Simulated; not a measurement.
# Se6La2, LDA: a self-consistent calculation at fixed positions

Program: an electronic-structure code (development build), plane waves with its own PAW datasets. The cell is a known structure type with other elements put in, then strained and with its atoms displaced. It was generated, and needn't be a real material.

## Input

Lengths are in Å, energies in eV and positions fractional. Keys for the starting density, mixing and convergence are left out.

```yaml
crystal:
  lattice:
    - [4.037171, -0.138197, -0.002164]
    - [2.427196, -11.980246, -0.080666]
    - [0.00217, -0.026991, -4.140051]
  atoms:
    - { symbol: Se, position: [0.939336, 0.139471, 0.692827] }
    - { symbol: Se, position: [0.082358, 0.877895, 0.137504] }
    - { symbol: Se, position: [0.471553, 0.864977, 0.725846] }
    - { symbol: Se, position: [0.368351, 0.15218, 0.261305] }
    - { symbol: Se, position: [0.313573, 0.387952, 0.791907] }
    - { symbol: Se, position: [0.767654, 0.584039, 0.220526] }
    - { symbol: La, position: [0.306264, 0.667581, 0.767189] }
    - { symbol: La, position: [0.79617, 0.303852, 0.24139] }
kpoints:
  mp_grid: { grid: [5, 2, 4], shift: [0.0, 0.0, 0.5] }
magnetization:
  spin_polarized: false
scf:
  occupations: { method: fermi_dirac }
  lower_state_search: "off"
hamiltonian:
  pseudopotentials: { kind: paw }
  xc: lda
basis:
  ecutwfc: 420
```

## Result

- Free energy: -44459.1415 eV per cell, -5557.3927 eV per atom (its zero depends on the PAW datasets)
- Energy extrapolated to zero smearing: -44459.0922 eV per cell
- Valence electrons: 118
- k-points at the start of the run: 20
- Spin: not polarised

Electrons near each atom are the smooth valence density's integral over a sphere (radii in Å: Se 1.40, La 1.40). The spheres may overlap, only waves up to 11 Å⁻¹ are summed, and the values aren't ionic charges.

| Atom | Electrons |
|---|---|
| Se 1 | 14.98 |
| Se 2 | 14.95 |
| Se 3 | 15.07 |
| Se 4 | 15.07 |
| Se 5 | 15.07 |
| Se 6 | 15.10 |
| La 7 | 8.35 |
| La 8 | 8.49 |

Long-wave Fourier components of the smooth valence density, as its integral over the cell times exp(-iG·r), in electrons:

| h k l | d, Å | Re | Im |
|---|---|---|---|
| 0 1 0 | 11.889 | 6.61 | -5.22 |
| 0 2 0 | 5.945 | -9.78 | 0.71 |
| 0 0 1 | 4.140 | 7.79 | 1.81 |
| 1 1 0 | 4.019 | 3.68 | -12.8 |
| 0 3 0 | 3.963 | -24.0 | 11.7 |
| 1 0 0 | 3.929 | -2.24 | -11.9 |
| 0 1 1 | 3.926 | -3.95 | 9.85 |
| 0 1 -1 | 3.894 | -3.44 | 5.54 |
| 1 2 0 | 3.696 | 20.7 | -3.03 |
| 1 -1 0 | 3.497 | 7.38 | -6.15 |
| 0 2 1 | 3.418 | -14.4 | 9.21 |
| 0 2 -1 | 3.376 | 19.6 | 13.8 |
| 1 3 0 | 3.184 | -19.4 | 7.79 |
| 1 -2 0 | 2.976 | -15.5 | 12.1 |

This state isn't known to be the ground state.
